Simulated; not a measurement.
# Cu2O8Cr4, PBE +U: a self-consistent calculation at fixed positions

Program: an electronic-structure code (development build), plane waves with its own PAW datasets. The cell is a known structure type with other elements put in, at an estimated volume. It was generated, and needn't be a real material.

## Input

Lengths are in Å, energies in eV and positions fractional. Keys for the starting density, mixing and convergence are left out.

```yaml
crystal:
  lattice:
    - [0.0, 5.77438016, 0.0]
    - [5.77438016, 0.0, 0.0]
    - [2.88718959, 2.88718959, -4.2606099]
  atoms:
    - { symbol: Cu, position: [0.0, 0.0, 0.0] }
    - { symbol: Cu, position: [0.75, 0.25, 0.5] }
    - { symbol: O, position: [0.631, 0.392, 0.216] }
    - { symbol: O, position: [0.142, 0.403, 0.716] }
    - { symbol: O, position: [0.153, 0.392, 0.216] }
    - { symbol: O, position: [0.142, 0.881, 0.716] }
    - { symbol: O, position: [0.119, 0.858, 0.284] }
    - { symbol: O, position: [0.608, 0.369, 0.784] }
    - { symbol: O, position: [0.597, 0.858, 0.284] }
    - { symbol: O, position: [0.608, 0.847, 0.784] }
    - { symbol: Cr, position: [0.875, 0.625, 0.75] }
    - { symbol: Cr, position: [0.375, 0.625, 0.25] }
    - { symbol: Cr, position: [0.375, 0.625, 0.75] }
    - { symbol: Cr, position: [0.375, 0.125, 0.25] }
kpoints:
  mp_grid: { grid: [4, 4, 4], shift: [0.0, 0.0, 0.5] }
magnetization:
  spin_polarized: true
scf:
  occupations: { method: fermi_dirac }
hamiltonian:
  pseudopotentials: { kind: paw }
  xc: pbe
  hubbard:
    projectors: atomic
    sites:
      - { species: Cr, l: d, u_eff: 6.69 }
      - { species: Cu, l: d, u_eff: 1.6 }
      - { species: O, l: p, u_eff: 5.7 }
basis:
  ecutwfc: 420
```

## Result

- Free energy: -31272.7270 eV per cell, -2233.7662 eV per atom (its zero depends on the PAW datasets)
- Energy extrapolated to zero smearing: -31272.6520 eV per cell
- Valence electrons: 142
- k-points at the start of the run: 32 (the crystal's symmetry wasn't imposed)
- Spin: collinear
- Total spin moment of the cell: about 10.0 μB

Electrons near each atom are the smooth valence density's integral over a sphere (radii in Å: Cu 1.40, O 0.95, Cr 1.40). The spheres may overlap, only waves up to 11 Å⁻¹ are summed, and the values aren't ionic charges. The spin moments are the program's own, from other spheres that don't overlap.

| Atom | Electrons | Spin moment, μB |
|---|---|---|
| Cu 1 | 19.03 | -0.67 |
| Cu 2 | 19.03 | -0.67 |
| O 3 | 5.83 | -0.15 |
| O 4 | 5.83 | -0.15 |
| O 5 | 5.83 | -0.15 |
| O 6 | 5.83 | -0.15 |
| O 7 | 5.83 | -0.15 |
| O 8 | 5.83 | -0.15 |
| O 9 | 5.83 | -0.15 |
| O 10 | 5.83 | -0.15 |
| Cr 11 | 13.97 | 2.56 |
| Cr 12 | 13.97 | 2.56 |
| Cr 13 | 13.97 | 2.56 |
| Cr 14 | 13.97 | 2.56 |

Long-wave Fourier components of the smooth valence density, as its integral over the cell times exp(-iG·r), in electrons:

| h k l | d, Å | Re | Im |
|---|---|---|---|
| 0 1 0 | 4.780 | -2.20 | 2.20 |
| 1 0 0 | 4.780 | -2.20 | -2.20 |
| 0 1 1 | 4.780 | -2.20 | -2.20 |
| 1 0 1 | 4.780 | -2.20 | 2.20 |
| 1 1 0 | 2.948 | 29.1 | 0.00 |
| 1 -1 1 | 2.948 | 29.1 | 0.00 |
| 1 -1 -1 | 2.948 | 29.1 | 0.00 |
| 1 1 2 | 2.948 | 29.1 | 0.00 |
| 0 2 1 | 2.887 | 28.5 | 0.00 |
| 2 0 1 | 2.887 | 28.5 | 0.00 |
| 0 1 -1 | 2.549 | 22.1 | 22.1 |
| 1 0 -1 | 2.549 | 22.1 | -22.1 |
| 0 1 2 | 2.549 | 22.1 | -22.1 |
| 1 0 2 | 2.549 | 22.1 | 22.1 |

This state isn't known to be the ground state.
